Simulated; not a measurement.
# InKRb2F6, r2SCAN: a self-consistent calculation at fixed positions

Program: an electronic-structure code (development build), plane waves with its own PAW datasets. The cell is a known structure type with other elements put in, at an estimated volume, with no exact symmetry. It was generated, and needn't be a real material.

## Input

Lengths are in Å, energies in eV and positions fractional. Keys for the starting density, mixing and convergence are left out.

```yaml
crystal:
  lattice:
    - [-0.06629868, 4.50161294, 4.35414792]
    - [4.51807324, 0.00594425, 4.28190599]
    - [4.58787492, 4.4991727, -0.06385744]
  atoms:
    - { symbol: In, position: [0.029067, 0.01758, 0.982401] }
    - { symbol: K, position: [0.492243, 0.478841, 0.506684] }
    - { symbol: Rb, position: [0.31461, 0.231955, 0.217944] }
    - { symbol: Rb, position: [0.757137, 0.71804, 0.767985] }
    - { symbol: F, position: [0.234829, 0.188964, 0.808779] }
    - { symbol: F, position: [0.781826, 0.739809, 0.227424] }
    - { symbol: F, position: [0.804994, 0.17835, 0.252965] }
    - { symbol: F, position: [0.252662, 0.808508, 0.734737] }
    - { symbol: F, position: [0.162431, 0.821593, 0.238946] }
    - { symbol: F, position: [0.76232, 0.229558, 0.789869] }
kpoints:
  mp_grid: { grid: [4, 4, 4], shift: [0.0, 0.0, 0.0] }
magnetization:
  spin_polarized: false
scf:
  occupations: { method: fermi_dirac }
  lower_state_search: "off"
hamiltonian:
  pseudopotentials: { kind: paw }
  xc: r2scan
basis:
  ecutwfc: 500
```

## Result

- Free energy: -18577.3231 eV per cell, -1857.7323 eV per atom (its zero depends on the PAW datasets)
- Energy extrapolated to zero smearing: -18577.3231 eV per cell
- Valence electrons: 82
- k-points at the start of the run: 36
- Spin: not polarised

Electrons near each atom are the smooth valence density's integral over a sphere (radii in Å: In 1.40, K 1.40, Rb 1.40, F 0.96). The spheres may overlap, only waves up to 11 Å⁻¹ are summed, and the values aren't ionic charges.

| Atom | Electrons |
|---|---|
| In 1 | 13.15 |
| K 2 | 7.94 |
| Rb 3 | 7.45 |
| Rb 4 | 7.45 |
| F 5 | 7.00 |
| F 6 | 6.71 |
| F 7 | 6.77 |
| F 8 | 6.74 |
| F 9 | 6.86 |
| F 10 | 6.75 |

Long-wave Fourier components of the smooth valence density, as the integral over the cell of the density times exp(-iG·r), in electrons:

| h k l | d, Å | Re | Im |
|---|---|---|---|
| 1 0 0 | 5.221 | 8.74 | -1.07 |
| 0 0 1 | 5.217 | 9.79 | 0.81 |
| 1 1 1 | 5.118 | 9.43 | -2.95 |
| 0 1 0 | 5.109 | 13.6 | -1.98 |
| 0 1 1 | 4.585 | 17.6 | -4.58 |
| 1 0 1 | 4.497 | 18.1 | -4.03 |
| 1 1 0 | 4.348 | 17.0 | -3.58 |
| 1 1 2 | 3.212 | 11.3 | 1.41 |
| 1 -1 0 | 3.209 | 14.4 | -9.06 |
| 1 0 -1 | 3.204 | 10.1 | 1.48 |
| 2 1 1 | 3.129 | 10.7 | -9.27 |
| 0 1 -1 | 3.123 | 11.4 | -2.53 |
| 1 2 1 | 3.108 | 12.1 | -4.15 |
| 0 1 2 | 2.770 | 1.28 | -0.42 |

This state isn't known to be the ground state.
